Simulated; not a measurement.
# Ni2C2O6, r2SCAN: a self-consistent calculation at fixed positions

Program: an electronic-structure code (development build), plane waves with its own PAW datasets. The cell matches entry 1548823 of the Crystallography Open Database, at 0.995 times its volume per atom.

## Input

Lengths are in Å, energies in eV and positions fractional. Keys for the starting density, mixing and convergence are left out.

```yaml
crystal:
  lattice:
    - [4.603253, 0.0, 0.0]
    - [-2.301626, 3.986534, 0.0]
    - [-2.301626, 1.328841, 4.902673]
  atoms:
    - { symbol: Ni, position: [0.0, 0.0, 0.0] }
    - { symbol: Ni, position: [0.5, 0.5, 0.5] }
    - { symbol: C, position: [0.25, 0.75, 0.75] }
    - { symbol: C, position: [0.75, 0.25, 0.25] }
    - { symbol: O, position: [0.9701, 0.4701, 0.75] }
    - { symbol: O, position: [0.5299, 0.75, 0.75] }
    - { symbol: O, position: [0.25, 0.0299, 0.75] }
    - { symbol: O, position: [0.0299, 0.5299, 0.25] }
    - { symbol: O, position: [0.4701, 0.25, 0.25] }
    - { symbol: O, position: [0.75, 0.9701, 0.25] }
kpoints:
  mp_grid: { grid: [5, 5, 4], shift: [0.5, 0.5, 0.0] }
magnetization:
  spin_polarized: false
scf:
  occupations: { method: cold, width: 0.1835 }
  lower_state_search: "off"
hamiltonian:
  pseudopotentials: { kind: paw }
  xc: r2scan
basis:
  ecutwfc: 500
```

## Result

- Free energy: -15600.6582 eV per cell, -1560.0658 eV per atom (its zero depends on the PAW datasets)
- Energy extrapolated to zero smearing: -15600.6522 eV per cell
- Valence electrons: 80
- k-points at the start of the run: 33
- Spin: not polarised

Electrons near each atom are the smooth valence density's integral over a sphere (radii in Å: Ni 1.38, C 1.06, O 0.95). The spheres may overlap, only waves up to 11 Å⁻¹ are summed, and the values aren't ionic charges.

| Atom | Electrons |
|---|---|
| Ni 1 | 17.57 |
| Ni 2 | 17.57 |
| C 3 | 5.91 |
| C 4 | 5.91 |
| O 5 | 5.99 |
| O 6 | 5.99 |
| O 7 | 5.99 |
| O 8 | 5.99 |
| O 9 | 5.99 |
| O 10 | 5.99 |

Long-wave Fourier components of the smooth valence density, as its integral over the cell times exp(-iG·r), in electrons:

| h k l | d, Å | Re | Im |
|---|---|---|---|
| 1 -1 0 | 3.505 | 18.1 | 0.00 |
| 1 0 -1 | 3.505 | 18.1 | 0.00 |
| 0 1 1 | 3.505 | 18.1 | 0.00 |
| 1 0 1 | 2.703 | 34.3 | 0.00 |
| 0 1 -1 | 2.703 | 34.3 | 0.00 |
| 1 -1 -2 | 2.703 | 34.3 | 0.00 |
| 0 0 2 | 2.451 | -1.69 | 0.00 |
| 2 -1 -1 | 2.302 | 16.7 | 0.00 |
| 1 1 0 | 2.302 | 16.7 | 0.00 |
| 1 -2 -1 | 2.302 | 16.7 | 0.00 |
| 2 -1 0 | 2.083 | -14.9 | 0.00 |
| 1 1 1 | 2.083 | 14.9 | 0.00 |
| 1 -2 -2 | 2.083 | -14.9 | 0.00 |
| 2 -1 -2 | 2.083 | 14.9 | 0.00 |

This state isn't known to be the ground state.
